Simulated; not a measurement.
# I6Y2, a composed functional: a self-consistent calculation at fixed positions

Program: an electronic-structure code (development build), plane waves with its own PAW datasets. The cell is a slab in vacuum. It was generated, and needn't be a real material.

## Input

Lengths are in Å, energies in eV and positions fractional. Keys for the starting density, mixing and convergence are left out.

```yaml
crystal:
  lattice:
    - [7.501645, 0.0, 0.0]
    - [-3.732147, 6.518513, 0.0]
    - [0.0, 0.0, 19.895793]
  atoms:
    - { symbol: I, position: [0.828934, 0.766842, 0.221709] }
    - { symbol: I, position: [0.242193, 0.445837, 0.215888] }
    - { symbol: I, position: [0.593254, 0.150319, 0.237562] }
    - { symbol: I, position: [0.863935, 0.432197, 0.038405] }
    - { symbol: I, position: [0.545312, 0.756082, 0.036498] }
    - { symbol: I, position: [0.192903, 0.091862, 0.042387] }
    - { symbol: "Y", position: [0.907625, 0.163792, 0.303296] }
    - { symbol: "Y", position: [0.520696, 0.453011, 0.312496] }
kpoints:
  mp_grid: { grid: [3, 3, 1], shift: [0.5, 0.5, 0.0] }
magnetization:
  spin_polarized: false
scf:
  occupations: { method: fermi_dirac }
  lower_state_search: "off"
hamiltonian:
  pseudopotentials: { kind: paw }
  xc:
    exchange: { pbe: { weight: 1.0, kappa: 0.913, mu: 0.1345 } }
    correlation: lyp
basis:
  ecutwfc: 420
```

## Result

- Free energy: -52166.8131 eV per cell, -6520.8516 eV per atom (its zero depends on the PAW datasets)
- Energy extrapolated to zero smearing: -52166.5186 eV per cell
- Valence electrons: 124
- k-points at the start of the run: 5
- Spin: not polarised

Electrons near each atom are the smooth valence density's integral over a sphere (radii in Å: I 1.40, Y 1.40). The spheres may overlap, only waves up to 11 Å⁻¹ are summed, and the values aren't ionic charges.

| Atom | Electrons |
|---|---|
| I 1 | 15.07 |
| I 2 | 15.12 |
| I 3 | 15.18 |
| I 4 | 14.90 |
| I 5 | 14.89 |
| I 6 | 14.90 |
| Y 7 | 8.86 |
| Y 8 | 8.82 |

Long-wave Fourier components of the smooth valence density, as its integral over the cell times exp(-iG·r), in electrons:

| h k l | d, Å | Re | Im |
|---|---|---|---|
| 0 0 1 | 19.896 | 49.3 | -81.6 |
| 0 0 2 | 9.948 | -17.7 | -24.4 |
| 0 0 3 | 6.632 | 29.1 | 17.6 |
| 0 1 0 | 6.519 | -8.19 | -11.8 |
| 1 0 0 | 6.510 | -5.20 | 13.8 |
| 1 -1 0 | 6.494 | 13.9 | 8.01 |
| 0 1 1 | 6.194 | -12.7 | 11.4 |
| 0 1 -1 | 6.194 | 11.0 | -2.04 |
| 1 0 1 | 6.187 | 13.9 | 4.66 |
| 1 0 -1 | 6.187 | -10.0 | -5.80 |
| 1 -1 1 | 6.173 | 8.79 | -11.9 |
| 1 -1 -1 | 6.173 | -6.22 | 11.2 |
| 0 1 2 | 5.452 | 11.0 | 11.0 |
| 0 1 -2 | 5.452 | -2.73 | 9.99 |

This state isn't known to be the ground state.
